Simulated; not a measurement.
# KAlS2O8, r2SCAN: a self-consistent calculation at fixed positions

Program: an electronic-structure code (development build), plane waves with its own PAW datasets. The cell is strained, with displaced atoms. It was generated, and needn't be a real material.

## Input

Lengths are in Å, energies in eV and positions fractional. Keys for the starting density, mixing and convergence are left out.

```yaml
crystal:
  lattice:
    - [4.836621, 0.001534, -0.018614]
    - [-2.416982, 4.095009, 0.021018]
    - [-0.031484, 0.022874, 8.000853]
  atoms:
    - { symbol: K, position: [0.996153, 0.011787, 0.003888] }
    - { symbol: Al, position: [0.019407, 0.021125, 0.500889] }
    - { symbol: S, position: [0.31966, 0.649258, 0.22727] }
    - { symbol: S, position: [0.675014, 0.333396, 0.769552] }
    - { symbol: O, position: [0.30952, 0.659978, 0.007736] }
    - { symbol: O, position: [0.677569, 0.32459, 0.983956] }
    - { symbol: O, position: [0.345639, 0.361664, 0.331164] }
    - { symbol: O, position: [0.637874, 0.988852, 0.332536] }
    - { symbol: O, position: [0.013068, 0.669357, 0.320732] }
    - { symbol: O, position: [0.376746, 0.340485, 0.692208] }
    - { symbol: O, position: [0.983939, 0.650264, 0.702489] }
    - { symbol: O, position: [0.64282, 0.994613, 0.68128] }
kpoints:
  mp_grid: { grid: [4, 5, 3], shift: [0.0, 0.5, 0.5] }
magnetization:
  spin_polarized: false
scf:
  occupations: { method: fermi_dirac, width: 0.0974 }
  lower_state_search: "off"
hamiltonian:
  pseudopotentials: { kind: paw }
  xc: r2scan
basis:
  ecutwfc: 500
```

## Result

- Free energy: -8436.0048 eV per cell, -703.0004 eV per atom (its zero depends on the PAW datasets)
- Energy extrapolated to zero smearing: -8436.0048 eV per cell
- Valence electrons: 72
- k-points at the start of the run: 31
- Spin: not polarised

Electrons near each atom are the smooth valence density's integral over a sphere (radii in Å: K 1.40, Al 1.40, S 1.32, O 0.95). The spheres may overlap, only waves up to 11 Å⁻¹ are summed, and the values aren't ionic charges.

| Atom | Electrons |
|---|---|
| K 1 | 7.89 |
| Al 2 | 1.59 |
| S 3 | 6.54 |
| S 4 | 7.49 |
| O 5 | 5.50 |
| O 6 | 5.60 |
| O 7 | 5.71 |
| O 8 | 5.58 |
| O 9 | 5.64 |
| O 10 | 5.79 |
| O 11 | 5.77 |
| O 12 | 5.64 |

Long-wave Fourier components of the smooth valence density, as the integral over the cell of the density times exp(-iG·r), in electrons:

| h k l | d, Å | Re | Im |
|---|---|---|---|
| 0 0 1 | 8.001 | 4.50 | 1.03 |
| 1 0 0 | 4.166 | -2.83 | 0.13 |
| 1 -1 0 | 4.163 | -3.90 | -0.33 |
| 0 1 0 | 4.096 | -2.87 | -0.11 |
| 0 0 2 | 4.000 | -9.10 | 2.70 |
| 1 -1 -1 | 3.708 | -7.83 | 0.47 |
| 1 0 -1 | 3.701 | 10.3 | 0.82 |
| 1 0 1 | 3.689 | -4.35 | -1.23 |
| 1 -1 1 | 3.679 | 6.84 | -0.12 |
| 0 1 1 | 3.654 | 6.18 | -0.69 |
| 0 1 -1 | 3.637 | -6.38 | -0.44 |
| 1 -1 -2 | 2.899 | 1.51 | 2.86 |
| 1 0 -2 | 2.891 | 4.63 | -0.08 |
| 1 0 2 | 2.880 | 2.88 | 0.14 |

This state isn't known to be the ground state.
